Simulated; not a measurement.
# BeP4As2, r2SCAN: a self-consistent calculation at fixed positions

Program: an electronic-structure code (development build), plane waves with its own PAW datasets. The cell is a known structure type with other elements put in, at an estimated volume. It was generated, and needn't be a real material.

## Input

Lengths are in Å, energies in eV and positions fractional. Keys for the starting density, mixing and convergence are left out.

```yaml
crystal:
  lattice:
    - [2.417143, 4.186614, 0.0]
    - [-2.417143, 4.186614, 0.0]
    - [0.0, -2.791073, 7.318615]
  atoms:
    - { symbol: Be, position: [0.0, 0.0, 0.0] }
    - { symbol: P, position: [0.37615, 0.37615, 0.12845] }
    - { symbol: P, position: [0.62385, 0.62385, 0.87155] }
    - { symbol: As, position: [0.07985, 0.07985, 0.23955] }
    - { symbol: As, position: [0.92015, 0.92015, 0.76045] }
    - { symbol: P, position: [0.20833, 0.20833, 0.62499] }
    - { symbol: P, position: [0.79167, 0.79167, 0.37501] }
kpoints:
  mp_grid: { grid: [5, 5, 3], shift: [0.5, 0.5, 0.5] }
magnetization:
  spin_polarized: false
scf:
  occupations: { method: fermi_dirac }
  lower_state_search: "off"
hamiltonian:
  pseudopotentials: { kind: paw }
  xc: r2scan
basis:
  ecutwfc: 500
```

## Result

- Free energy: -12848.4765 eV per cell, -1835.4966 eV per atom (its zero depends on the PAW datasets)
- Energy extrapolated to zero smearing: -12848.3983 eV per cell
- Valence electrons: 52
- k-points at the start of the run: 24
- Spin: not polarised

Electrons near each atom are the smooth valence density's integral over a sphere (radii in Å: Be 1.31, P 1.39, As 1.40). The spheres may overlap, only waves up to 11 Å⁻¹ are summed, and the values aren't ionic charges.

| Atom | Electrons |
|---|---|
| Be 1 | 3.51 |
| P 2 | 3.92 |
| P 3 | 3.92 |
| As 4 | 14.07 |
| As 5 | 14.07 |
| P 6 | 3.85 |
| P 7 | 3.85 |

Long-wave Fourier components of the smooth valence density, as its integral over the cell times exp(-iG·r), in electrons:

| h k l | d, Å | Re | Im |
|---|---|---|---|
| 0 0 1 | 7.319 | 3.32 | 0.00 |
| 0 1 0 | 4.112 | 19.2 | 0.00 |
| 1 1 -1 | 4.112 | 19.2 | 0.00 |
| 1 0 0 | 4.112 | 19.2 | 0.00 |
| 0 1 -1 | 3.912 | 8.99 | 0.00 |
| 1 1 0 | 3.912 | 8.99 | 0.00 |
| 1 0 -1 | 3.912 | 8.99 | 0.00 |
| 0 0 2 | 3.659 | -21.5 | 0.00 |
| 0 1 1 | 3.329 | -10.3 | 0.00 |
| 1 1 -2 | 3.329 | -10.3 | 0.00 |
| 1 0 1 | 3.329 | -10.3 | 0.00 |
| 0 1 -2 | 3.030 | -9.87 | 0.00 |
| 1 1 1 | 3.030 | -9.85 | 0.00 |
| 1 0 -2 | 3.030 | -9.87 | 0.00 |

This state isn't known to be the ground state.
